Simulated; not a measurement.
# Re2O4, PBEsol +U: a self-consistent calculation at fixed positions

Program: an electronic-structure code (development build), plane waves with its own PAW datasets. The cell is a known structure type with other elements put in, at an estimated volume. It was generated, and needn't be a real material.

## Input

Lengths are in Å, energies in eV and positions fractional. Keys for the starting density, mixing and convergence are left out.

```yaml
crystal:
  lattice:
    - [4.72731647, 0.0, 0.0]
    - [0.0, 4.72731647, 0.0]
    - [0.0, 0.0, 3.10750941]
  atoms:
    - { symbol: Re, position: [0.0, 0.0, 0.0], spin: 3.0 }
    - { symbol: Re, position: [0.5, 0.5, 0.5], spin: 3.0 }
    - { symbol: O, position: [0.304, 0.304, 0.0] }
    - { symbol: O, position: [0.696, 0.696, 0.0] }
    - { symbol: O, position: [0.804, 0.196, 0.5] }
    - { symbol: O, position: [0.196, 0.804, 0.5] }
kpoints:
  mp_grid: { grid: [4, 4, 6], shift: [0.5, 0.5, 0.0] }
magnetization:
  spin_polarized: true
scf:
  occupations: { method: gaussian, width: 0.0911 }
hamiltonian:
  pseudopotentials: { kind: paw }
  xc: pbesol
  hubbard:
    projectors: all-electron-ortho-atomic
    sites: [{ species: Re, l: d, u_eff: 3.16 }]
basis:
  ecutwfc: 420
```

## Result

- Free energy: -23709.8261 eV per cell, -3951.6377 eV per atom (its zero depends on the PAW datasets)
- Energy extrapolated to zero smearing: -23709.8261 eV per cell
- Valence electrons: 54
- k-points at the start of the run: 48 (the crystal's symmetry wasn't imposed)
- Spin: collinear
- Total spin moment of the cell: about 0.0 μB

Electrons near each atom are the smooth valence density's integral over a sphere (radii in Å: Re 1.40, O 0.95). The spheres may overlap, only waves up to 11 Å⁻¹ are summed, and the values aren't ionic charges. The spin moments are the program's own, from other spheres that don't overlap.

| Atom | Electrons | Spin moment, μB |
|---|---|---|
| Re 1 | 13.91 | -1.42 |
| Re 2 | 13.91 | 1.42 |
| O 3 | 5.78 | 0.06 |
| O 4 | 5.78 | 0.06 |
| O 5 | 5.78 | -0.06 |
| O 6 | 5.78 | -0.06 |

Long-wave Fourier components of the smooth valence density, as its integral over the cell times exp(-iG·r), in electrons:

| h k l | d, Å | Re | Im |
|---|---|---|---|
| 1 1 0 | 3.343 | 19.8 | 0.00 |
| 1 -1 0 | 3.343 | 19.8 | 0.00 |
| 0 1 1 | 2.597 | 8.42 | 0.00 |
| 0 1 -1 | 2.597 | 8.42 | 0.00 |
| 1 0 1 | 2.597 | 8.42 | 0.00 |
| 1 0 -1 | 2.597 | 8.42 | 0.00 |
| 0 2 0 | 2.364 | 0.80 | 0.00 |
| 2 0 0 | 2.364 | 0.80 | 0.00 |
| 1 1 1 | 2.276 | -12.6 | 0.00 |
| 1 1 -1 | 2.276 | -12.6 | 0.00 |
| 1 -1 1 | 2.276 | 12.6 | 0.00 |
| 1 -1 -1 | 2.276 | 12.6 | 0.00 |
| 1 2 0 | 2.114 | 7.67 | 0.00 |
| 1 -2 0 | 2.114 | -7.67 | 0.00 |

This state isn't known to be the ground state.
